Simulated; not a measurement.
# Au2Y, a composed functional: a self-consistent calculation at fixed positions

Program: an electronic-structure code (development build), plane waves with its own PAW datasets. The cell is a known structure type with other elements put in, then strained and with its atoms displaced. It was generated, and needn't be a real material.

## Input

Lengths are in Å, energies in eV and positions fractional. Keys for the starting density, mixing and convergence are left out.

```yaml
crystal:
  lattice:
    - [0.008781, 4.40009, 0.007]
    - [4.444251, 0.008781, 0.005098]
    - [2.220581, 2.196285, -5.099135]
  atoms:
    - { symbol: Au, position: [0.753087, 0.235969, 0.506099] }
    - { symbol: Au, position: [0.231237, 0.74624, 0.503235] }
    - { symbol: "Y", position: [0.002026, 0.999885, 0.996315] }
kpoints:
  mp_grid: { grid: [5, 5, 4], shift: [0.5, 0.0, 0.0] }
magnetization:
  spin_polarized: false
scf:
  occupations: { method: fermi_dirac, width: 0.064 }
  lower_state_search: "off"
hamiltonian:
  pseudopotentials: { kind: paw }
  xc: { exchange: r2scan, correlation: pbesol }
basis:
  ecutwfc: 500
```

## Result

- Free energy: -30221.3914 eV per cell, -10073.7971 eV per atom (its zero depends on the PAW datasets)
- Energy extrapolated to zero smearing: -30221.3730 eV per cell
- Valence electrons: 49
- k-points at the start of the run: 51
- Spin: not polarised

Electrons near each atom are the smooth valence density's integral over a sphere (radii in Å: Au 1.40, Y 1.40). The spheres may overlap, only waves up to 11 Å⁻¹ are summed, and the values aren't ionic charges.

| Atom | Electrons |
|---|---|
| Au 1 | 17.70 |
| Au 2 | 17.70 |
| Y 3 | 8.52 |

Long-wave Fourier components of the smooth valence density, as its integral over the cell times exp(-iG·r), in electrons:

| h k l | d, Å | Re | Im |
|---|---|---|---|
| 0 0 1 | 5.105 | -24.1 | 1.14 |
| 0 1 0 | 4.078 | 7.69 | 0.05 |
| 0 1 1 | 4.072 | 6.06 | 0.15 |
| 1 0 0 | 4.045 | 8.67 | 0.01 |
| 1 0 1 | 4.036 | 4.45 | 0.03 |
| 1 1 1 | 3.133 | -18.9 | -1.79 |
| 1 -1 0 | 3.121 | -18.8 | 0.09 |
| 0 1 -1 | 2.705 | 3.69 | -0.18 |
| 0 1 2 | 2.699 | 4.84 | 0.22 |
| 1 0 -1 | 2.696 | 3.30 | -0.27 |
| 1 0 2 | 2.688 | 6.34 | 0.14 |
| 1 1 0 | 2.675 | 25.3 | 2.15 |
| 1 1 2 | 2.666 | 25.3 | 1.11 |
| 1 -1 -1 | 2.663 | 25.3 | 0.32 |

This state isn't known to be the ground state.
